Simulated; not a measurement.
# Ti8Cd4, PBE: a self-consistent calculation at fixed positions

Program: an electronic-structure code (development build), plane waves with its own PAW datasets. The cell is strained, with displaced atoms. It was generated, and needn't be a real material.

## Input

Lengths are in Å, energies in eV and positions fractional. Keys for the starting density, mixing and convergence are left out.

```yaml
crystal:
  lattice:
    - [0.048804, 5.796278, -0.112561]
    - [5.73296, 0.048804, -0.074047]
    - [1.532152, 1.593082, -6.958405]
  atoms:
    - { symbol: Ti, position: [0.154698, 0.152784, 0.34947] }
    - { symbol: Ti, position: [0.161458, 0.661038, 0.348242] }
    - { symbol: Ti, position: [0.64919, 0.153062, 0.351157] }
    - { symbol: Ti, position: [0.666415, 0.659792, 0.357715] }
    - { symbol: Ti, position: [0.348858, 0.334238, 0.655989] }
    - { symbol: Ti, position: [0.340339, 0.856792, 0.645239] }
    - { symbol: Ti, position: [0.834922, 0.343907, 0.651672] }
    - { symbol: Ti, position: [0.839726, 0.824028, 0.64022] }
    - { symbol: Cd, position: [0.012731, 0.996309, 0.001052] }
    - { symbol: Cd, position: [0.006446, 0.502325, 0.994581] }
    - { symbol: Cd, position: [0.511528, 0.009542, 0.00133] }
    - { symbol: Cd, position: [0.497045, 0.499804, 0.013975] }
kpoints:
  mp_grid: { grid: [3, 3, 3], shift: [0.0, 0.5, 0.0] }
magnetization:
  spin_polarized: false
scf:
  occupations: { method: fermi_dirac }
  lower_state_search: "off"
hamiltonian:
  pseudopotentials: { kind: paw }
  xc: pbe
basis:
  ecutwfc: 420
```

## Result

- Free energy: -53015.7516 eV per cell, -4417.9793 eV per atom (its zero depends on the PAW datasets)
- Energy extrapolated to zero smearing: -53015.5850 eV per cell
- Valence electrons: 176
- k-points at the start of the run: 14
- Spin: not polarised

Electrons near each atom are the smooth valence density's integral over a sphere (radii in Å: Ti 1.40, Cd 1.40). The spheres may overlap, only waves up to 11 Å⁻¹ are summed, and the values aren't ionic charges.

| Atom | Electrons |
|---|---|
| Ti 1 | 10.82 |
| Ti 2 | 10.82 |
| Ti 3 | 10.84 |
| Ti 4 | 10.85 |
| Ti 5 | 10.81 |
| Ti 6 | 10.85 |
| Ti 7 | 10.82 |
| Ti 8 | 10.85 |
| Cd 9 | 18.86 |
| Cd 10 | 18.85 |
| Cd 11 | 18.87 |
| Cd 12 | 18.86 |

Long-wave Fourier components of the smooth valence density, as its integral over the cell times exp(-iG·r), in electrons:

| h k l | d, Å | Re | Im |
|---|---|---|---|
| 0 0 1 | 6.906 | 21.9 | -1.29 |
| 1 0 0 | 5.626 | -0.82 | -0.70 |
| 0 1 0 | 5.584 | 0.86 | -0.05 |
| 1 0 1 | 4.990 | 0.01 | -1.15 |
| 0 1 1 | 4.921 | 0.18 | -2.17 |
| 1 -1 0 | 4.041 | -0.11 | -4.59 |
| 1 1 1 | 3.986 | 2.43 | 0.21 |
| 0 1 -1 | 3.929 | -1.76 | -1.22 |
| 1 0 -1 | 3.924 | 0.91 | -3.07 |
| 1 1 0 | 3.890 | -1.79 | 1.85 |
| 1 -1 1 | 3.502 | 1.36 | -0.15 |
| 1 -1 -1 | 3.474 | -2.24 | 2.98 |
| 0 0 2 | 3.453 | 40.5 | -1.95 |
| 1 0 2 | 3.321 | 0.65 | 4.40 |

This state isn't known to be the ground state.
